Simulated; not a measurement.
# F6AgSn, r2SCAN: a self-consistent calculation at fixed positions

Program: an electronic-structure code (development build), plane waves with its own PAW datasets. The cell is strained, with displaced atoms. It was generated, and needn't be a real material.

## Input

Lengths are in Å, energies in eV and positions fractional. Keys for the starting density, mixing and convergence are left out.

```yaml
crystal:
  lattice:
    - [5.20972, -0.002323, -0.005996]
    - [-2.533885, 4.612692, 0.012826]
    - [0.064446, -2.739634, 4.906092]
  atoms:
    - { symbol: F, position: [0.309799, 0.849196, 0.72072] }
    - { symbol: F, position: [0.767346, 0.125191, 0.230318] }
    - { symbol: F, position: [0.590171, 0.437629, 0.723627] }
    - { symbol: F, position: [0.375932, 0.546549, 0.269227] }
    - { symbol: F, position: [0.870611, 0.115851, 0.7478] }
    - { symbol: F, position: [0.137145, 0.881152, 0.245176] }
    - { symbol: Ag, position: [0.986184, 0.002395, 0.991834] }
    - { symbol: Sn, position: [0.494657, 0.043618, 0.484841] }
kpoints:
  mp_grid: { grid: [4, 5, 4], shift: [0.0, 0.0, 0.5] }
magnetization:
  spin_polarized: false
scf:
  occupations: { method: fermi_dirac }
  lower_state_search: "off"
hamiltonian:
  pseudopotentials: { kind: paw }
  xc: r2scan
basis:
  ecutwfc: 500
```

## Result

- Free energy: -18498.4838 eV per cell, -2312.3105 eV per atom (its zero depends on the PAW datasets)
- Energy extrapolated to zero smearing: -18498.4245 eV per cell
- Valence electrons: 75
- k-points at the start of the run: 40
- Spin: not polarised

Electrons near each atom are the smooth valence density's integral over a sphere (radii in Å: F 0.96, Ag 1.40, Sn 1.40). The spheres may overlap, only waves up to 11 Å⁻¹ are summed, and the values aren't ionic charges.

| Atom | Electrons |
|---|---|
| F 1 | 6.73 |
| F 2 | 6.81 |
| F 3 | 6.88 |
| F 4 | 6.71 |
| F 5 | 6.75 |
| F 6 | 6.80 |
| Ag 7 | 18.33 |
| Sn 8 | 13.19 |

Long-wave Fourier components of the smooth valence density, as its integral over the cell times exp(-iG·r), in electrons:

| h k l | d, Å | Re | Im |
|---|---|---|---|
| 0 0 1 | 4.912 | 3.10 | -0.28 |
| 1 0 0 | 4.421 | 1.98 | 0.03 |
| 1 -1 0 | 4.330 | 2.04 | 2.34 |
| 0 1 -1 | 4.306 | 4.18 | 1.80 |
| 0 1 0 | 4.031 | 29.3 | -2.60 |
| 1 -1 1 | 3.816 | 26.7 | 5.49 |
| 1 0 -1 | 3.788 | 30.4 | 4.84 |
| 1 0 1 | 2.942 | 17.3 | 1.08 |
| 1 -1 -1 | 2.876 | 15.6 | 3.83 |
| 0 1 -2 | 2.782 | 14.1 | -2.84 |
| 1 1 -1 | 2.658 | 7.35 | -0.38 |
| 1 -2 1 | 2.627 | -2.83 | 6.91 |
| 2 -1 0 | 2.604 | 7.92 | 7.45 |
| 0 1 1 | 2.565 | 8.00 | 0.38 |

This state isn't known to be the ground state.
